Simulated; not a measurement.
# V2O2Cl2, r2SCAN +U with spin-orbit coupling: a self-consistent calculation at fixed positions

Program: an electronic-structure code (development build), plane waves with its own PAW datasets. The cell is a known structure type with other elements put in, at an estimated volume. It was generated, and needn't be a real material.

## Input

Lengths are in Å, energies in eV and positions fractional. Keys for the starting density, mixing and convergence are left out.

```yaml
crystal:
  lattice:
    - [3.574384, 0.0, 0.0]
    - [0.0, 3.56451, 0.0]
    - [0.0, 0.0, 7.573349]
  atoms:
    - { symbol: V, position: [0.0, 0.5, 0.07], spin: 2, spin_axis: [0.0, 0.0, 1.0] }
    - { symbol: V, position: [0.5, 0.0, 0.93], spin: -2, spin_axis: [0.0, 0.0, 1.0] }
    - { symbol: O, position: [0.0, 0.0, 0.94] }
    - { symbol: O, position: [0.5, 0.5, 0.06] }
    - { symbol: Cl, position: [0.0, 0.0, 0.3] }
    - { symbol: Cl, position: [0.5, 0.5, 0.7] }
kpoints:
  mp_grid: { grid: [5, 5, 3], shift: [0.0, 0.0, 0.0] }
magnetization:
  noncollinear: true
  spin_orbit: true
scf:
  occupations: { method: fermi_dirac }
hamiltonian:
  pseudopotentials: { kind: paw_fr }
  xc: r2scan
  hubbard:
    projectors: all-electron-ortho-atomic
    sites: [{ species: V, l: d, u: 7.64, j: 0.54 }]
basis:
  ecutwfc: 500
```

## Result

- Free energy: -9133.7817 eV per cell, -1522.2970 eV per atom (its zero depends on the PAW datasets)
- Energy extrapolated to zero smearing: -9133.7817 eV per cell
- Valence electrons: 52
- k-points at the start of the run: 22
- Spin: spinor wavefunctions
- Total spin moment of the cell: about (0.0, 0.0, 0.0) μB

Electrons near each atom are the smooth valence density's integral over a sphere (radii in Å: V 1.40, O 0.95, Cl 1.28). The spheres may overlap, only waves up to 11 Å⁻¹ are summed, and the values aren't ionic charges. The spin moments are the program's own, under a smooth weight round each atom that overlaps its neighbours', so an atom can show some of a neighbour's spin and they needn't add up to the total.

| Atom | Electrons | Spin moment (x, y, z), μB |
|---|---|---|
| V 1 | 13.25 | 0.00, 0.00, 1.65 |
| V 2 | 13.25 | 0.00, 0.00, -1.65 |
| O 3 | 6.05 | 0.00, 0.00, -0.15 |
| O 4 | 6.05 | 0.00, 0.00, 0.15 |
| Cl 5 | 6.29 | 0.00, 0.00, 0.01 |
| Cl 6 | 6.29 | 0.00, 0.00, -0.01 |

Eigenvalues of the Hubbard occupation matrices (spin and orbital together):

- V 1 3d: 0.04 0.08 0.10 0.12 0.17 0.18 0.24 0.26 0.99 0.99
- V 2 3d: 0.04 0.08 0.10 0.12 0.17 0.18 0.24 0.26 0.99 0.99

Long-wave Fourier components of the smooth valence density, as its integral over the cell times exp(-iG·r), in electrons:

| h k l | d, Å | Re | Im |
|---|---|---|---|
| 0 0 1 | 7.573 | 28.0 | 0.00 |
| 0 0 2 | 3.787 | 11.9 | 0.00 |
| 1 0 1 | 3.232 | 0.00 | -11.2 |
| 1 0 -1 | 3.232 | 0.00 | 11.2 |
| 0 1 1 | 3.225 | 0.00 | 3.31 |
| 0 1 -1 | 3.225 | 0.00 | -3.31 |
| 1 0 2 | 2.599 | 0.00 | -2.66 |
| 1 0 -2 | 2.599 | 0.00 | 2.66 |
| 0 1 2 | 2.595 | 0.00 | 20.1 |
| 0 1 -2 | 2.595 | 0.00 | -20.1 |
| 0 0 3 | 2.524 | 11.2 | 0.00 |
| 1 1 0 | 2.524 | -1.02 | 0.00 |
| 1 -1 0 | 2.524 | -1.02 | 0.00 |
| 1 1 1 | 2.394 | -6.62 | 0.00 |

This state isn't known to be the ground state.
